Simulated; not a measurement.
# Os, r2SCAN: a self-consistent calculation at fixed positions

Program: an electronic-structure code (development build), plane waves with its own PAW datasets. The system is an isolated atom, molecule or cluster in a periodic box.

## Input

Lengths are in Å, energies in eV and positions fractional. Keys for the starting density, mixing and convergence are left out.

```yaml
crystal:
  lattice:
    - [10.067963, 0.0, 0.0]
    - [0.0, 10.067963, 0.0]
    - [0.0, 0.0, 10.067963]
  atoms:
    - { symbol: Os, position: [0.5, 0.5, 0.5], spin: 4.0 }
kpoints:
  mp_grid: { grid: [1, 1, 1], shift: [0.0, 0.0, 0.0] }
magnetization:
  spin_polarized: true
scf:
  occupations: { method: fermi_dirac, width: 0.0176 }
hamiltonian:
  pseudopotentials: { kind: paw }
  xc: r2scan
basis:
  ecutwfc: 500
```

## Result

- Free energy: -11389.5145 eV per cell, -11389.5145 eV per atom (its zero depends on the PAW datasets)
- Energy extrapolated to zero smearing: -11389.5145 eV per cell
- Valence electrons: 16
- k-points at the start of the run: 1 (the crystal's symmetry wasn't imposed)
- Spin: collinear
- Total spin moment of the cell: about 4.0 μB

Electrons near each atom are the smooth valence density's integral over a sphere (radii in Å: Os 1.40). The spheres may overlap, only waves up to 11 Å⁻¹ are summed, and the values aren't ionic charges. The spin moments are the program's own, from other spheres that don't overlap.

| Atom | Electrons | Spin moment, μB |
|---|---|---|
| Os 1 | 14.08 | 4.00 |

Long-wave Fourier components of the smooth valence density, as its integral over the cell times exp(-iG·r), in electrons:

| h k l | d, Å | Re | Im |
|---|---|---|---|
| 0 0 1 | 10.068 | -15.1 | 0.00 |
| 0 1 0 | 10.068 | -15.0 | 0.00 |
| 1 0 0 | 10.068 | -15.1 | 0.00 |
| 0 1 1 | 7.119 | 14.2 | 0.00 |
| 0 1 -1 | 7.119 | 14.2 | 0.00 |
| 1 0 1 | 7.119 | 14.4 | 0.00 |
| 1 0 -1 | 7.119 | 14.1 | 0.00 |
| 1 1 0 | 7.119 | 14.2 | 0.00 |
| 1 -1 0 | 7.119 | 14.2 | 0.00 |
| 1 1 1 | 5.813 | -13.6 | 0.00 |
| 1 1 -1 | 5.813 | -13.3 | 0.00 |
| 1 -1 1 | 5.813 | -13.6 | 0.00 |
| 1 -1 -1 | 5.813 | -13.3 | 0.00 |
| 0 0 2 | 5.034 | 12.8 | 0.00 |

This state isn't known to be the ground state.
